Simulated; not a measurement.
# AlLiSi, r2SCAN: a self-consistent calculation at fixed positions

Program: an electronic-structure code (development build), plane waves with its own PAW datasets. The cell matches entry 8103924 of the Crystallography Open Database, at 1.047 times its volume per atom.

## Input

Lengths are in Å, energies in eV and positions fractional. Keys for the starting density, mixing and convergence are left out.

```yaml
crystal:
  lattice:
    - [0.0, 3.01080249, 3.01080249]
    - [3.01080249, 0.0, 3.01080249]
    - [3.01080249, 3.01080249, 0.0]
  atoms:
    - { symbol: Al, position: [0.0, 0.0, 0.0] }
    - { symbol: Li, position: [0.5, 0.5, 0.5] }
    - { symbol: Si, position: [0.25, 0.25, 0.25] }
kpoints:
  mp_grid: { grid: [5, 5, 5], shift: [0.0, 0.0, 0.0] }
magnetization:
  spin_polarized: false
scf:
  occupations: { method: gaussian, width: 0.0191 }
  lower_state_search: "off"
hamiltonian:
  pseudopotentials: { kind: paw }
  xc: r2scan
basis:
  ecutwfc: 500
```

## Result

- Free energy: -1385.2987 eV per cell, -461.7662 eV per atom (its zero depends on the PAW datasets)
- Energy extrapolated to zero smearing: -1385.2987 eV per cell
- Valence electrons: 10
- k-points at the start of the run: 10
- Spin: not polarised

Electrons near each atom are the smooth valence density's integral over a sphere (radii in Å: Al 1.40, Li 1.40, Si 1.40). The spheres may overlap, only waves up to 11 Å⁻¹ are summed, and the values aren't ionic charges.

| Atom | Electrons |
|---|---|
| Al 1 | 2.00 |
| Li 2 | 2.82 |
| Si 3 | 3.40 |

Long-wave Fourier components of the smooth valence density, as its integral over the cell times exp(-iG·r), in electrons:

| h k l | d, Å | Re | Im |
|---|---|---|---|
| 0 0 1 | 3.477 | -1.18 | -1.62 |
| 0 1 0 | 3.477 | -1.18 | -1.62 |
| 1 0 0 | 3.477 | -1.18 | -1.62 |
| 1 1 1 | 3.477 | -1.18 | 1.62 |
| 0 1 1 | 3.011 | 1.19 | 0.00 |
| 1 0 1 | 3.011 | 1.19 | 0.00 |
| 1 1 0 | 3.011 | 1.19 | 0.00 |
| 1 2 1 | 2.129 | 1.52 | 0.00 |
| 2 1 1 | 2.129 | 1.52 | 0.00 |
| 0 1 -1 | 2.129 | 1.52 | 0.00 |
| 1 0 -1 | 2.129 | 1.52 | 0.00 |
| 1 1 2 | 2.129 | 1.52 | 0.00 |
| 1 -1 0 | 2.129 | 1.52 | 0.00 |
| 0 1 2 | 1.816 | -1.61 | -0.21 |

This state isn't known to be the ground state.
